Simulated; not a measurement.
# Ca2Pt2O6, r2SCAN: a self-consistent calculation at fixed positions

Program: an electronic-structure code (development build), plane waves with its own PAW datasets. The cell is a slab in vacuum. It was generated, and needn't be a real material.

## Input

Lengths are in Å, energies in eV and positions fractional. Keys for the starting density, mixing and convergence are left out.

```yaml
crystal:
  lattice:
    - [3.211271, 0.0, 0.0]
    - [1.643098, 5.044714, 0.0]
    - [0.0, 0.0, 22.86875303]
  atoms:
    - { symbol: Ca, position: [0.242195, 0.511296, 0.46661407] }
    - { symbol: Ca, position: [0.734465, 0.510882, 0.62574633] }
    - { symbol: Pt, position: [0.968205, 0.004761, 0.5472644] }
    - { symbol: Pt, position: [0.987041, 0.017718, 0.38167002] }
    - { symbol: O, position: [0.901424, 0.158683, 0.47121856] }
    - { symbol: O, position: [0.0574, 0.846155, 0.6283138] }
    - { symbol: O, position: [0.605251, 0.745415, 0.52921583] }
    - { symbol: O, position: [0.385577, 0.238652, 0.3716862] }
    - { symbol: O, position: [0.361168, 0.263347, 0.56424219] }
    - { symbol: O, position: [0.65296, 0.753156, 0.39902075] }
kpoints:
  mp_grid: { grid: [6, 4, 1], shift: [0.5, 0.5, 0.0] }
magnetization:
  spin_polarized: false
scf:
  occupations: { method: fermi_dirac, width: 0.0195 }
  lower_state_search: "off"
hamiltonian:
  pseudopotentials: { kind: paw }
  xc: r2scan
efield:
  axis: 3
  dipole_correction: true
  amplitude: -0.027
basis:
  ecutwfc: 500
```

## Result

- Free energy: -32125.9946 eV per cell, -3212.5995 eV per atom (its zero depends on the PAW datasets)
- Energy extrapolated to zero smearing: -32125.9909 eV per cell
- Valence electrons: 92
- k-points at the start of the run: 12
- Spin: not polarised

Electrons near each atom are the smooth valence density's integral over a sphere (radii in Å: Ca 1.40, Pt 1.40, O 0.95). The spheres may overlap, only waves up to 11 Å⁻¹ are summed, and the values aren't ionic charges.

| Atom | Electrons |
|---|---|
| Ca 1 | 8.50 |
| Ca 2 | 8.51 |
| Pt 3 | 17.32 |
| Pt 4 | 17.07 |
| O 5 | 5.71 |
| O 6 | 5.65 |
| O 7 | 5.64 |
| O 8 | 5.65 |
| O 9 | 5.65 |
| O 10 | 5.59 |

Long-wave Fourier components of the smooth valence density, as its integral over the cell times exp(-iG·r), in electrons:

| h k l | d, Å | Re | Im |
|---|---|---|---|
| 0 0 1 | 22.869 | -77.1 | -3.12 |
| 0 0 2 | 11.434 | 40.7 | 3.25 |
| 0 0 3 | 7.623 | -2.34 | 0.87 |
| 0 0 4 | 5.717 | -19.9 | -7.91 |
| 0 1 0 | 5.045 | 19.9 | -0.81 |
| 0 1 1 | 4.926 | -21.5 | -6.84 |
| 0 1 -1 | 4.926 | -11.5 | 8.78 |
| 0 1 2 | 4.615 | 14.3 | 7.64 |
| 0 1 -2 | 4.615 | 2.11 | -10.3 |
| 0 0 5 | 4.574 | 20.0 | 14.7 |
| 0 1 3 | 4.207 | -1.45 | 0.37 |
| 0 1 -3 | 4.207 | 3.33 | 2.99 |
| 0 0 6 | 3.812 | -5.44 | -17.9 |
| 0 1 4 | 3.783 | -9.92 | -13.3 |

This state isn't known to be the ground state.
